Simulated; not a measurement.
# OH2, B3LYP: a self-consistent calculation at fixed positions

Program: an electronic-structure code (development build), plane waves with its own PAW datasets. The system is an isolated atom, molecule or cluster in a periodic box.

## Input

Lengths are in Å, energies in eV and positions fractional. Keys for the starting density, mixing and convergence are left out.

```yaml
crystal:
  lattice:
    - [9.096625, 0.0, 0.0]
    - [0.0, 8.64495, 0.0]
    - [0.0, 0.0, 8.712559]
  atoms:
    - { symbol: O, position: [0.468122821, 0.527814591, 0.533391613], spin: 1.0 }
    - { symbol: H, position: [0.436410971, 0.472185409, 0.438147852] }
    - { symbol: H, position: [0.563589029, 0.485636872, 0.561852148] }
kpoints:
  mp_grid: { grid: [1, 1, 1], shift: [0, 0, 0] }
magnetization:
  spin_polarized: true
scf:
  occupations: { method: gaussian, width: 0.047 }
hamiltonian:
  pseudopotentials: { kind: paw }
  xc: b3lyp
basis:
  ecutwfc: 420
total_charge: 1
```

## Result

- Free energy: -591.2747 eV per cell, -197.0916 eV per atom (its zero depends on the PAW datasets)
- Valence electrons: 7
- k-points at the start of the run: 1
- Spin: collinear
- Total spin moment of the cell: about 1.0 μB

Electrons near each atom are the smooth valence density's integral over a sphere (radii in Å: O 0.95, H 0.66). The spheres may overlap, only waves up to 11 Å⁻¹ are summed, and the values aren't ionic charges. The spin moments are the program's own, from other spheres that don't overlap.

| Atom | Electrons | Spin moment, μB |
|---|---|---|
| O 1 | 5.58 | 0.35 |
| H 2 | 0.91 | -0.01 |
| H 3 | 0.98 | -0.01 |

Long-wave Fourier components of the smooth valence density, as its integral over the cell times exp(-iG·r), in electrons:

| h k l | d, Å | Re | Im |
|---|---|---|---|
| 1 0 0 | 9.097 | -6.57 | -1.14 |
| 0 0 1 | 8.713 | -6.54 | 1.19 |
| 0 1 0 | 8.645 | -6.63 | 0.86 |
| 1 0 1 | 6.292 | 6.24 | -0.05 |
| 1 0 -1 | 6.292 | 6.05 | 2.20 |
| 1 1 0 | 6.266 | 6.42 | 0.26 |
| 1 -1 0 | 6.266 | 6.03 | 1.89 |
| 0 1 1 | 6.137 | 5.97 | -1.93 |
| 0 1 -1 | 6.137 | 6.44 | 0.32 |
| 1 1 1 | 5.087 | -5.88 | 0.88 |
| 1 1 -1 | 5.087 | -6.14 | -1.37 |
| 1 -1 1 | 5.087 | -5.95 | -0.77 |
| 1 -1 -1 | 5.087 | -5.34 | -2.78 |
| 2 0 0 | 4.548 | 5.42 | 2.00 |

This state isn't known to be the ground state.
